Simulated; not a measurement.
# Ti2Ni2, r2SCAN: a self-consistent calculation at fixed positions

Program: an electronic-structure code (development build), plane waves with its own PAW datasets. The cell is a known structure type with other elements put in, then strained and with its atoms displaced. It was generated, and needn't be a real material.

## Input

Lengths are in Å, energies in eV and positions fractional. Keys for the starting density, mixing and convergence are left out.

```yaml
crystal:
  lattice:
    - [3.088357, 1.877542, -0.001203]
    - [3.092626, -1.884582, -0.002754]
    - [0.8817, -1.884656, -6.282051]
  atoms:
    - { symbol: Ti, position: [0.236962, 0.496416, 0.741925] }
    - { symbol: Ti, position: [0.741094, 0.518249, 0.234138] }
    - { symbol: Ni, position: [0.003837, 0.02384, 0.984853] }
    - { symbol: Ni, position: [0.503722, 0.013291, 0.477213] }
kpoints:
  mp_grid: { grid: [6, 6, 3], shift: [0.0, 0.0, 0.5] }
magnetization:
  spin_polarized: false
scf:
  occupations: { method: fermi_dirac, width: 0.0701 }
  lower_state_search: "off"
hamiltonian:
  pseudopotentials: { kind: paw }
  xc: r2scan
basis:
  ecutwfc: 500
```

## Result

- Free energy: -16697.9807 eV per cell, -4174.4952 eV per atom (its zero depends on the PAW datasets)
- Energy extrapolated to zero smearing: -16697.9388 eV per cell
- Valence electrons: 60
- k-points at the start of the run: 56
- Spin: not polarised

Electrons near each atom are the smooth valence density's integral over a sphere (radii in Å: Ti 1.40, Ni 1.38). The spheres may overlap, only waves up to 11 Å⁻¹ are summed, and the values aren't ionic charges.

| Atom | Electrons |
|---|---|
| Ti 1 | 10.58 |
| Ti 2 | 10.62 |
| Ni 3 | 17.63 |
| Ni 4 | 17.57 |

Long-wave Fourier components of the smooth valence density, as its integral over the cell times exp(-iG·r), in electrons:

| h k l | d, Å | Re | Im |
|---|---|---|---|
| 0 0 1 | 6.281 | 0.61 | -0.76 |
| 0 1 1 | 3.165 | 0.66 | -1.58 |
| 1 0 0 | 3.158 | 0.19 | 0.01 |
| 0 0 2 | 3.140 | 12.3 | 4.37 |
| 1 1 0 | 3.060 | -1.32 | -0.95 |
| 0 1 0 | 3.055 | 12.8 | -2.55 |
| 1 0 -1 | 3.051 | 12.6 | -3.87 |
| 1 1 1 | 2.916 | 12.9 | -1.97 |
| 0 1 2 | 2.642 | 37.9 | 4.42 |
| 1 0 1 | 2.637 | 37.9 | 4.25 |
| 1 1 -1 | 2.612 | 37.0 | -7.15 |
| 0 1 -1 | 2.461 | -1.17 | -0.09 |
| 1 0 -2 | 2.459 | -0.45 | 1.18 |
| 1 1 2 | 2.362 | 0.55 | -1.86 |

This state isn't known to be the ground state.
